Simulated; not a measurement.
# Au4Er2Si4, a composed functional: a self-consistent calculation at fixed positions

Program: an electronic-structure code (development build), plane waves with its own PAW datasets. The cell is a slab in vacuum. It was generated, and needn't be a real material.

## Input

Lengths are in Å, energies in eV and positions fractional. Keys for the starting density, mixing and convergence are left out.

```yaml
crystal:
  lattice:
    - [4.293495, 0.0, 0.0]
    - [-2.283038, 5.67899, 0.0]
    - [0.0, 0.0, 19.801387]
  atoms:
    - { symbol: Au, position: [0.662297, 0.27648, 0.145899] }
    - { symbol: Au, position: [0.490626, 0.973182, 0.351904] }
    - { symbol: Au, position: [0.231178, 0.412209, 0.049291] }
    - { symbol: Au, position: [0.041224, 0.117492, 0.25892] }
    - { symbol: Er, position: [0.952392, 0.855006, 0.10071] }
    - { symbol: Er, position: [0.739897, 0.534714, 0.299674] }
    - { symbol: Si, position: [0.592316, 0.198383, 0.01758] }
    - { symbol: Si, position: [0.496799, 0.896524, 0.219633] }
    - { symbol: Si, position: [0.274692, 0.528092, 0.178987] }
    - { symbol: Si, position: [0.102658, 0.217283, 0.374616] }
kpoints:
  mp_grid: { grid: [5, 3, 1], shift: [0.0, 0.0, 0.0] }
magnetization:
  spin_polarized: false
scf:
  occupations: { method: fermi_dirac, width: 0.1242 }
  lower_state_search: standard
hamiltonian:
  pseudopotentials: { kind: paw }
  xc: { exchange: r2scan, correlation: pbesol }
basis:
  ecutwfc: 500
```

## Result

- Free energy: -79490.8766 eV per cell, -7949.0877 eV per atom (its zero depends on the PAW datasets)
- Energy extrapolated to zero smearing: -79490.3002 eV per cell
- Valence electrons: 136
- k-points at the start of the run: 8
- Spin: not polarised

Electrons near each atom are the smooth valence density's integral over a sphere (radii in Å: Au 1.40, Er 1.40, Si 1.40). The spheres may overlap, only waves up to 11 Å⁻¹ are summed, and the values aren't ionic charges.

| Atom | Electrons |
|---|---|
| Au 1 | 17.96 |
| Au 2 | 17.86 |
| Au 3 | 17.89 |
| Au 4 | 18.09 |
| Er 5 | 19.83 |
| Er 6 | 19.84 |
| Si 7 | 3.11 |
| Si 8 | 3.62 |
| Si 9 | 3.47 |
| Si 10 | 3.25 |

Long-wave Fourier components of the smooth valence density, as the integral over the cell of the density times exp(-iG·r), in electrons:

| h k l | d, Å | Re | Im |
|---|---|---|---|
| 0 0 1 | 19.801 | 31.4 | -98.4 |
| 0 0 2 | 9.901 | -25.9 | -17.6 |
| 0 0 3 | 6.601 | 23.1 | -15.9 |
| 0 1 0 | 5.679 | 5.65 | -17.2 |
| 0 1 1 | 5.459 | -21.9 | -16.3 |
| 0 1 -1 | 5.459 | 1.03 | -0.27 |
| 0 0 4 | 4.950 | -14.4 | -43.7 |
| 0 1 2 | 4.926 | -14.6 | 11.0 |
| 0 1 -2 | 4.926 | -1.12 | -2.69 |
| 0 1 3 | 4.305 | 1.51 | 0.56 |
| 0 1 -3 | 4.305 | -11.0 | 6.49 |
| 1 -1 0 | 4.047 | 10.5 | -10.8 |
| 1 0 0 | 3.984 | 6.29 | 13.0 |
| 1 -1 1 | 3.965 | 0.69 | -4.90 |

This state isn't known to be the ground state. Spin polarisation was switched off, and a magnetic state may lie much lower.
